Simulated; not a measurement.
# KCrF6Cs2, a composed functional: a self-consistent calculation at fixed positions

Program: an electronic-structure code (development build), plane waves with its own PAW datasets. The cell is strained, with displaced atoms. It was generated, and needn't be a real material.

## Input

Lengths are in Å, energies in eV and positions fractional. Keys for the starting density, mixing and convergence are left out.

```yaml
crystal:
  lattice:
    - [-0.05643, 4.73833, 4.490921]
    - [4.759823, -0.093299, 4.52779]
    - [4.619246, 4.634622, 0.047278]
  atoms:
    - { symbol: K, position: [0.509449, 0.492592, 0.505532] }
    - { symbol: Cr, position: [0.998089, 0.989563, 0.013439] }
    - { symbol: F, position: [0.779376, 0.206836, 0.222357] }
    - { symbol: F, position: [0.226583, 0.787986, 0.203232] }
    - { symbol: F, position: [0.21137, 0.796883, 0.77715] }
    - { symbol: F, position: [0.79004, 0.218928, 0.794582] }
    - { symbol: F, position: [0.207541, 0.211596, 0.784368] }
    - { symbol: F, position: [0.767457, 0.800135, 0.226677] }
    - { symbol: Cs, position: [0.244129, 0.260855, 0.249396] }
    - { symbol: Cs, position: [0.749634, 0.748674, 0.754629] }
kpoints:
  mp_grid: { grid: [4, 4, 4], shift: [0.5, 0.0, 0.5] }
magnetization:
  spin_polarized: false
scf:
  occupations: { method: fermi_dirac }
  lower_state_search: "off"
hamiltonian:
  pseudopotentials: { kind: paw }
  xc: { exchange: rpw86, correlation: lyp }
basis:
  ecutwfc: 420
```

## Result

- Free energy: -21309.4301 eV per cell, -2130.9430 eV per atom (its zero depends on the PAW datasets)
- Energy extrapolated to zero smearing: -21309.2248 eV per cell
- Valence electrons: 83
- k-points at the start of the run: 32
- Spin: not polarised

Electrons near each atom are the smooth valence density's integral over a sphere (radii in Å: K 1.40, Cr 1.40, F 0.96, Cs 1.40). The spheres may overlap, only waves up to 11 Å⁻¹ are summed, and the values aren't ionic charges.

| Atom | Electrons |
|---|---|
| K 1 | 7.85 |
| Cr 2 | 13.78 |
| F 3 | 6.67 |
| F 4 | 6.67 |
| F 5 | 6.67 |
| F 6 | 6.67 |
| F 7 | 6.69 |
| F 8 | 6.70 |
| Cs 9 | 6.65 |
| Cs 10 | 6.65 |

Long-wave Fourier components of the smooth valence density, as its integral over the cell times exp(-iG·r), in electrons:

| h k l | d, Å | Re | Im |
|---|---|---|---|
| 0 1 0 | 5.460 | 14.4 | 0.18 |
| 1 0 0 | 5.401 | 12.8 | 0.70 |
| 1 1 1 | 5.324 | 15.1 | 0.10 |
| 0 0 1 | 5.250 | 13.2 | -0.76 |
| 1 0 1 | 4.730 | 21.5 | -0.04 |
| 0 1 1 | 4.714 | 21.2 | -0.66 |
| 1 1 0 | 4.485 | 21.4 | -0.32 |
| 1 -1 0 | 3.411 | 13.4 | 0.50 |
| 1 2 1 | 3.280 | 13.8 | -0.62 |
| 1 1 2 | 3.272 | 13.1 | -1.52 |
| 2 1 1 | 3.259 | 13.1 | 0.35 |
| 0 1 -1 | 3.250 | 12.9 | 1.92 |
| 1 0 -1 | 3.220 | 11.9 | -1.17 |
| 0 2 1 | 2.877 | 2.64 | -0.22 |

This state isn't known to be the ground state.
